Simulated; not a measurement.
# Pb4As2O6Br4, r2SCAN: a self-consistent calculation at fixed positions

Program: an electronic-structure code (development build), plane waves with its own PAW datasets. The cell is a known structure type with other elements put in, at an estimated volume. It was generated, and needn't be a real material.

## Input

Lengths are in Å, energies in eV and positions fractional. Keys for the starting density, mixing and convergence are left out.

```yaml
crystal:
  lattice:
    - [6.557103, 0.0, 0.0]
    - [0.0, 5.651793, 0.0]
    - [-0.114478, 0.0, 9.50558]
  atoms:
    - { symbol: Pb, position: [0.28878, 0.25, 0.44178] }
    - { symbol: Pb, position: [0.71122, 0.75, 0.55822] }
    - { symbol: Pb, position: [0.52952, 0.25, 0.8391] }
    - { symbol: Pb, position: [0.47048, 0.75, 0.1609] }
    - { symbol: As, position: [0.7734, 0.25, 0.3127] }
    - { symbol: As, position: [0.2266, 0.75, 0.6873] }
    - { symbol: O, position: [0.7415, 0.25, 0.121] }
    - { symbol: O, position: [0.2585, 0.75, 0.879] }
    - { symbol: O, position: [0.5955, 0.0144, 0.3519] }
    - { symbol: O, position: [0.4045, 0.5144, 0.6481] }
    - { symbol: O, position: [0.4045, 0.9856, 0.6481] }
    - { symbol: O, position: [0.5955, 0.4856, 0.3519] }
    - { symbol: Br, position: [0.2403, 0.25, 0.0987] }
    - { symbol: Br, position: [0.7597, 0.75, 0.9013] }
    - { symbol: Br, position: [0.8862, 0.25, 0.6587] }
    - { symbol: Br, position: [0.1138, 0.75, 0.3413] }
kpoints:
  mp_grid: { grid: [3, 3, 2], shift: [0.5, 0.0, 0.5] }
magnetization:
  spin_polarized: false
scf:
  occupations: { method: fermi_dirac, width: 0.0766 }
  lower_state_search: "off"
hamiltonian:
  pseudopotentials: { kind: paw }
  xc: r2scan
basis:
  ecutwfc: 500
```

## Result

- Free energy: -71996.2130 eV per cell, -4499.7633 eV per atom (its zero depends on the PAW datasets)
- Energy extrapolated to zero smearing: -71996.1017 eV per cell
- Valence electrons: 150
- k-points at the start of the run: 6
- Spin: not polarised

Electrons near each atom are the smooth valence density's integral over a sphere (radii in Å: Pb 1.40, As 1.40, O 0.95, Br 1.40). The spheres may overlap, only waves up to 11 Å⁻¹ are summed, and the values aren't ionic charges.

| Atom | Electrons |
|---|---|
| Pb 1 | 11.77 |
| Pb 2 | 11.77 |
| Pb 3 | 11.75 |
| Pb 4 | 11.75 |
| As 5 | 14.93 |
| As 6 | 14.93 |
| O 7 | 5.52 |
| O 8 | 5.52 |
| O 9 | 5.70 |
| O 10 | 5.70 |
| O 11 | 5.70 |
| O 12 | 5.70 |
| Br 13 | 6.00 |
| Br 14 | 6.00 |
| Br 15 | 6.10 |
| Br 16 | 6.10 |

Long-wave Fourier components of the smooth valence density, as its integral over the cell times exp(-iG·r), in electrons:

| h k l | d, Å | Re | Im |
|---|---|---|---|
| 0 0 1 | 9.506 | -23.1 | 0.00 |
| 1 0 0 | 6.557 | -34.8 | 0.00 |
| 1 0 -1 | 5.428 | -19.1 | 0.00 |
| 1 0 1 | 5.367 | 16.6 | 0.00 |
| 0 1 1 | 4.858 | -19.1 | 0.00 |
| 0 1 -1 | 4.858 | 19.1 | 0.00 |
| 0 0 2 | 4.753 | -17.2 | 0.00 |
| 1 1 0 | 4.281 | 16.4 | 0.00 |
| 1 -1 0 | 4.281 | -16.4 | 0.00 |
| 1 1 -1 | 3.915 | 17.3 | 0.00 |
| 1 -1 -1 | 3.915 | -17.3 | 0.00 |
| 1 1 1 | 3.892 | -3.31 | 0.00 |
| 1 -1 1 | 3.892 | 3.31 | 0.00 |
| 1 0 -2 | 3.870 | 15.4 | 0.00 |

This state isn't known to be the ground state.
